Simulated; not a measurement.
# Cd2I4, a composed functional: a self-consistent calculation at fixed positions

Program: an electronic-structure code (development build), plane waves with its own PAW datasets. The cell matches entry 9009138 of the Crystallography Open Database, at 1.043 times its volume per atom.

## Input

Lengths are in Å, energies in eV and positions fractional. Keys for the starting density, mixing and convergence are left out.

```yaml
crystal:
  lattice:
    - [4.299554, 0.0, 0.0]
    - [-2.149777, 3.723525, 0.0]
    - [0.0, 0.0, 13.862005]
  atoms:
    - { symbol: Cd, position: [0.33333, 0.66667, 0.0] }
    - { symbol: Cd, position: [0.66666, 0.33333, 0.5] }
    - { symbol: I, position: [0.33333, 0.66667, 0.375] }
    - { symbol: I, position: [0.66666, 0.33333, 0.875] }
    - { symbol: I, position: [0.0, 0.0, 0.625] }
    - { symbol: I, position: [0.0, 0.0, 0.125] }
kpoints:
  mp_grid: { grid: [3, 3, 1], shift: [0, 0, 0] }
magnetization:
  spin_polarized: false
scf:
  occupations: { method: fermi_dirac, width: 0.0335 }
hamiltonian:
  pseudopotentials: { kind: paw }
  xc:
    exchange: pbe
    correlation: pbe
    exx: { coeff: 0.17, omega: 0.195 }
basis:
  ecutwfc: 420
```

## Result

The hybrid ran on the mesh above. Its free energy and density were then corrected to a 5×5×2 mesh, by adding the change that a PBE run showed between the two meshes.

- Free energy: -46582.0361 eV per cell, -7763.6727 eV per atom (its zero depends on the PAW datasets)
- Valence electrons: 108
- k-points at the start of the run: 3
- Spin: not polarised

Electrons near each atom are the smooth valence density's integral over a sphere (radii in Å: Cd 1.40, I 1.40). The spheres may overlap, only waves up to 11 Å⁻¹ are summed, and the values aren't ionic charges.

| Atom | Electrons |
|---|---|
| Cd 1 | 18.52 |
| Cd 2 | 18.52 |
| I 3 | 15.09 |
| I 4 | 15.09 |
| I 5 | 15.08 |
| I 6 | 15.08 |

Long-wave Fourier components of the smooth valence density, as its integral over the cell times exp(-iG·r), in electrons:

| h k l | d, Å | Re | Im |
|---|---|---|---|
| 0 0 2 | 6.931 | 36.4 | 0.00 |
| 0 1 0 | 3.724 | -3.24 | 0.00 |
| 1 0 0 | 3.724 | -3.24 | 0.00 |
| 1 -1 0 | 3.724 | -3.24 | 0.00 |
| 0 1 1 | 3.596 | 14.2 | 11.5 |
| 0 1 -1 | 3.596 | -14.2 | 11.5 |
| 1 0 1 | 3.596 | -14.2 | -11.5 |
| 1 0 -1 | 3.596 | 14.2 | -11.5 |
| 1 -1 1 | 3.596 | 14.2 | 11.5 |
| 1 -1 -1 | 3.596 | -14.2 | 11.5 |
| 0 0 4 | 3.466 | -16.0 | 0.00 |
| 0 1 2 | 3.280 | -14.1 | -32.6 |
| 0 1 -2 | 3.280 | -14.1 | 32.6 |
| 1 0 2 | 3.280 | -14.1 | -32.6 |

This state isn't known to be the ground state.
